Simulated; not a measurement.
# Na2MgC2O6, PBE: a self-consistent calculation at fixed positions

Program: an electronic-structure code (development build), plane waves with its own PAW datasets. The cell matches entry 9009293 of the Crystallography Open Database, at 0.982 times its volume per atom.

## Input

Lengths are in Å, energies in eV and positions fractional. Keys for the starting density, mixing and convergence are left out.

```yaml
crystal:
  lattice:
    - [2.45777289, 1.41899861, 5.4402947]
    - [-2.45777289, 1.41899861, 5.4402947]
    - [0.0, -2.83798728, 5.4402947]
  atoms:
    - { symbol: Na, position: [0.20144, 0.20144, 0.20144] }
    - { symbol: Na, position: [0.79856, 0.79856, 0.79856] }
    - { symbol: Mg, position: [0.0, 0.0, 0.0] }
    - { symbol: C, position: [0.59049, 0.59049, 0.59049] }
    - { symbol: C, position: [0.40951, 0.40951, 0.40951] }
    - { symbol: O, position: [0.79945, 0.29894, 0.66984] }
    - { symbol: O, position: [0.66984, 0.79945, 0.29894] }
    - { symbol: O, position: [0.29894, 0.66984, 0.79945] }
    - { symbol: O, position: [0.20055, 0.70106, 0.33016] }
    - { symbol: O, position: [0.33016, 0.20055, 0.70106] }
    - { symbol: O, position: [0.70106, 0.33016, 0.20055] }
kpoints:
  mp_grid: { grid: [5, 5, 5], shift: [0.5, 0.5, 0.5] }
magnetization:
  spin_polarized: false
scf:
  occupations: { method: fermi_dirac }
hamiltonian:
  pseudopotentials: { kind: paw }
  xc: pbe
basis:
  ecutwfc: 420
```

## Result

- Free energy: -8808.8628 eV per cell, -800.8057 eV per atom (its zero depends on the PAW datasets)
- Energy extrapolated to zero smearing: -8808.8628 eV per cell
- Valence electrons: 72
- k-points at the start of the run: 23
- Spin: not polarised

Electrons near each atom are the smooth valence density's integral over a sphere (radii in Å: Na 1.40, Mg 1.40, C 1.06, O 0.95). The spheres may overlap, only waves up to 11 Å⁻¹ are summed, and the values aren't ionic charges.

| Atom | Electrons |
|---|---|
| Na 1 | 8.39 |
| Na 2 | 8.39 |
| Mg 3 | 9.64 |
| C 4 | 6.08 |
| C 5 | 6.08 |
| O 6 | 6.02 |
| O 7 | 6.02 |
| O 8 | 6.02 |
| O 9 | 6.02 |
| O 10 | 6.02 |
| O 11 | 6.02 |

Long-wave Fourier components of the smooth valence density, as its integral over the cell times exp(-iG·r), in electrons:

| h k l | d, Å | Re | Im |
|---|---|---|---|
| 1 1 1 | 5.440 | 0.72 | 0.00 |
| 0 0 1 | 4.119 | 3.02 | 0.00 |
| 0 1 0 | 4.119 | 3.02 | 0.00 |
| 1 0 0 | 4.119 | 3.02 | 0.00 |
| 0 1 1 | 3.774 | 6.17 | 0.00 |
| 1 0 1 | 3.774 | 6.17 | 0.00 |
| 1 1 0 | 3.774 | 6.17 | 0.00 |
| 1 1 2 | 2.946 | 0.86 | 0.00 |
| 1 2 1 | 2.946 | 0.86 | 0.00 |
| 2 1 1 | 2.946 | 0.86 | 0.00 |
| 2 2 2 | 2.720 | -18.2 | 0.00 |
| 1 2 2 | 2.590 | 27.7 | 0.00 |
| 2 1 2 | 2.590 | 27.7 | 0.00 |
| 2 2 1 | 2.590 | 27.7 | 0.00 |

This state isn't known to be the ground state.
